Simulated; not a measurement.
# Li2ZrSeF6, a composed functional: a self-consistent calculation at fixed positions

Program: an electronic-structure code (development build), plane waves with its own PAW datasets. The cell is a known structure type with other elements put in, at an estimated volume. It was generated, and needn't be a real material.

## Input

Lengths are in Å, energies in eV and positions fractional. Keys for the starting density, mixing and convergence are left out.

```yaml
crystal:
  lattice:
    - [2.675835, 4.63468, 0.0]
    - [-2.675835, 4.63468, 0.0]
    - [-2.675835, 1.54489, 4.776209]
  atoms:
    - { symbol: Li, position: [0.286, 0.428, 0.858] }
    - { symbol: Li, position: [0.765, 0.47, 0.295] }
    - { symbol: Zr, position: [0.0002, 0.9996, 0.0006] }
    - { symbol: Se, position: [0.4942, 0.0116, 0.4826] }
    - { symbol: F, position: [0.127, 0.162, 0.213] }
    - { symbol: F, position: [0.711, 0.914, 0.213] }
    - { symbol: F, position: [0.375, 0.498, 0.213] }
    - { symbol: F, position: [0.223, 0.16, 0.731] }
    - { symbol: F, position: [0.617, 0.492, 0.731] }
    - { symbol: F, position: [0.891, 0.886, 0.731] }
kpoints:
  mp_grid: { grid: [3, 3, 2], shift: [0, 0, 0] }
magnetization:
  spin_polarized: false
scf:
  occupations: { method: fermi_dirac }
hamiltonian:
  pseudopotentials: { kind: paw }
  xc:
    exchange: hjs_pbesol
    correlation: pbesol
    exx: { coeff: 0.26, omega: 0.175 }
basis:
  ecutwfc: 420
```

## Result

The hybrid ran on the mesh above. Its free energy and density were then corrected to a 4×5×4 mesh, by adding the change that a PBEsol run showed between the two meshes.

- Free energy: -14810.4279 eV per cell, -1481.0428 eV per atom (its zero depends on the PAW datasets)
- Valence electrons: 76
- k-points at the start of the run: 10
- Spin: not polarised

Electrons near each atom are the smooth valence density's integral over a sphere (radii in Å: Li 1.40, Zr 1.40, Se 1.40, F 0.96). The spheres may overlap, only waves up to 11 Å⁻¹ are summed, and the values aren't ionic charges.

| Atom | Electrons |
|---|---|
| Li 1 | 3.00 |
| Li 2 | 2.80 |
| Zr 3 | 10.39 |
| Se 4 | 15.36 |
| F 5 | 6.80 |
| F 6 | 6.80 |
| F 7 | 6.80 |
| F 8 | 6.78 |
| F 9 | 6.78 |
| F 10 | 6.78 |

Long-wave Fourier components of the smooth valence density, as its integral over the cell times exp(-iG·r), in electrons:

| h k l | d, Å | Re | Im |
|---|---|---|---|
| 0 0 1 | 4.776 | -2.00 | -1.30 |
| 0 1 1 | 4.410 | -5.55 | -1.28 |
| 1 0 0 | 4.410 | -5.55 | -1.27 |
| 1 1 0 | 4.410 | -5.57 | 1.28 |
| 1 0 -1 | 3.891 | 20.1 | -5.75 |
| 0 1 0 | 3.891 | 20.1 | -5.76 |
| 1 1 1 | 3.891 | 20.1 | 5.75 |
| 0 1 2 | 2.834 | 14.3 | 1.04 |
| 1 0 1 | 2.834 | 14.4 | 1.04 |
| 1 1 -1 | 2.834 | 14.4 | -1.04 |
| 1 2 1 | 2.676 | 4.02 | -0.56 |
| 1 -1 -1 | 2.676 | 4.03 | -0.56 |
| 2 1 0 | 2.676 | 4.03 | 0.56 |
| 0 1 -1 | 2.437 | -4.83 | 1.11 |

This state isn't known to be the ground state.
